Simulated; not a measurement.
# SnSb2Mg2, a composed functional: a self-consistent calculation at fixed positions

Program: an electronic-structure code (development build), plane waves with its own PAW datasets. The cell is a known structure type with other elements put in, then strained and with its atoms displaced. It was generated, and needn't be a real material.

## Input

Lengths are in Å, energies in eV and positions fractional. Keys for the starting density, mixing and convergence are left out.

```yaml
crystal:
  lattice:
    - [2.344392, 4.076757, 0.014616]
    - [-2.238876, 4.015837, -0.008399]
    - [0.037233, 0.005807, 7.50022]
  atoms:
    - { symbol: Sn, position: [0.032923, 0.966755, 0.959599] }
    - { symbol: Sb, position: [0.636549, 0.674628, 0.211889] }
    - { symbol: Sb, position: [0.286097, 0.322824, 0.759334] }
    - { symbol: Mg, position: [0.669829, 0.714452, 0.627165] }
    - { symbol: Mg, position: [0.321859, 0.357774, 0.391446] }
kpoints:
  mp_grid: { grid: [3, 3, 1], shift: [0, 0, 0] }
magnetization:
  spin_polarized: false
scf:
  occupations: { method: fermi_dirac }
hamiltonian:
  pseudopotentials: { kind: paw }
  xc: { preset: r2scan0, exx: 0.282 }
basis:
  ecutwfc: 500
```

## Result

The hybrid ran on the mesh above. Its free energy and density were then corrected to a 5×5×3 mesh, by adding the change that an r2SCAN run showed between the two meshes.

- Free energy: -22889.8159 eV per cell, -4577.9632 eV per atom (its zero depends on the PAW datasets)
- Valence electrons: 64
- k-points at the start of the run: 5
- Spin: not polarised

Electrons near each atom are the smooth valence density's integral over a sphere (radii in Å: Sn 1.40, Sb 1.40, Mg 1.40). The spheres may overlap, only waves up to 11 Å⁻¹ are summed, and the values aren't ionic charges.

| Atom | Electrons |
|---|---|
| Sn 1 | 12.08 |
| Sb 2 | 13.14 |
| Sb 3 | 13.34 |
| Mg 4 | 8.95 |
| Mg 5 | 8.85 |

Long-wave Fourier components of the smooth valence density, as its integral over the cell times exp(-iG·r), in electrons:

| h k l | d, Å | Re | Im |
|---|---|---|---|
| 0 0 1 | 7.500 | 2.63 | 4.22 |
| 1 1 0 | 4.045 | -12.0 | -1.31 |
| 1 0 0 | 4.033 | -7.16 | -4.61 |
| 0 1 0 | 3.943 | -6.71 | 3.43 |
| 0 0 2 | 3.750 | -10.1 | 0.86 |
| 1 0 1 | 3.566 | 21.0 | 6.07 |
| 1 1 1 | 3.562 | 6.39 | -7.51 |
| 1 1 -1 | 3.558 | 21.7 | 0.33 |
| 1 0 -1 | 3.538 | 3.39 | -5.79 |
| 0 1 -1 | 3.501 | 3.86 | -1.16 |
| 0 1 1 | 3.478 | 20.3 | 6.84 |
| 1 0 2 | 2.759 | 28.9 | 5.89 |
| 1 1 2 | 2.752 | 0.58 | 9.64 |
| 1 1 -2 | 2.748 | 29.7 | -3.69 |

This state isn't known to be the ground state.
